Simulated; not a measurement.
# O7Ta2In2, r2SCAN with spin-orbit coupling: a self-consistent calculation at fixed positions

Program: an electronic-structure code (development build), plane waves with its own PAW datasets. The cell is a crystal's, with a point defect. It was generated, and needn't be a real material.

## Input

Lengths are in Å, energies in eV and positions fractional. Keys for the starting density, mixing and convergence are left out.

```yaml
crystal:
  lattice:
    - [4.737729, -0.005512, 0.037878]
    - [-0.00659, 5.646869, 0.044754]
    - [-0.085375, 0.040099, 5.057285]
  atoms:
    - { symbol: O, position: [0.234029, 0.121583, 0.597773] }
    - { symbol: O, position: [0.751009, 0.118008, 0.893716] }
    - { symbol: O, position: [0.245568, 0.87824, 0.103374] }
    - { symbol: O, position: [0.272532, 0.396868, 0.054238] }
    - { symbol: O, position: [0.710837, 0.389349, 0.436264] }
    - { symbol: O, position: [0.710817, 0.593155, 0.933858] }
    - { symbol: O, position: [0.283732, 0.59687, 0.557419] }
    - { symbol: Ta, position: [0.484516, 0.677765, 0.261192] }
    - { symbol: Ta, position: [0.507315, 0.31684, 0.741947] }
    - { symbol: In, position: [0.000374, 0.172139, 0.251151] }
    - { symbol: In, position: [0.008149, 0.816787, 0.755064] }
kpoints:
  mp_grid: { grid: [4, 3, 4], shift: [0.0, 0.5, 0.0] }
magnetization:
  noncollinear: true
  spin_orbit: true
scf:
  occupations: { method: fermi_dirac }
hamiltonian:
  pseudopotentials: { kind: paw_fr }
  xc: r2scan
total_charge: 2
basis:
  ecutwfc: 500
```

## Result

- Free energy: -35054.5912 eV per cell, -3186.7810 eV per atom (its zero depends on the PAW datasets)
- Energy extrapolated to zero smearing: -35054.5912 eV per cell
- Valence electrons: 92
- k-points at the start of the run: 26
- Spin: spinor wavefunctions, with every site's spin moment under 0.01 μB

Electrons near each atom are the smooth valence density's integral over a sphere (radii in Å: O 0.95, Ta 1.40, In 1.40). The spheres may overlap, only waves up to 11 Å⁻¹ are summed, and the values aren't ionic charges.

| Atom | Electrons |
|---|---|
| O 1 | 5.81 |
| O 2 | 5.84 |
| O 3 | 5.86 |
| O 4 | 5.75 |
| O 5 | 5.84 |
| O 6 | 5.76 |
| O 7 | 5.86 |
| Ta 8 | 11.83 |
| Ta 9 | 12.36 |
| In 10 | 11.55 |
| In 11 | 11.47 |

Long-wave Fourier components of the smooth valence density, as its integral over the cell times exp(-iG·r), in electrons:

| h k l | d, Å | Re | Im |
|---|---|---|---|
| 0 1 0 | 5.646 | -5.23 | -4.48 |
| 0 0 1 | 5.057 | 3.49 | 3.60 |
| 1 0 0 | 4.738 | -2.45 | -6.71 |
| 0 1 1 | 3.797 | 3.50 | 4.94 |
| 0 1 -1 | 3.738 | 2.94 | 1.54 |
| 1 -1 0 | 3.633 | 12.7 | -3.52 |
| 1 1 0 | 3.626 | 22.9 | -3.40 |
| 1 0 -1 | 3.473 | 5.10 | 4.02 |
| 1 0 1 | 3.442 | -2.88 | 3.99 |
| 1 -1 -1 | 2.975 | -20.3 | 0.44 |
| 1 1 1 | 2.951 | -28.1 | 0.29 |
| 1 1 -1 | 2.942 | 21.9 | 5.23 |
| 1 -1 1 | 2.927 | 23.3 | 3.82 |
| 0 2 0 | 2.823 | -10.5 | -4.96 |

This state isn't known to be the ground state.
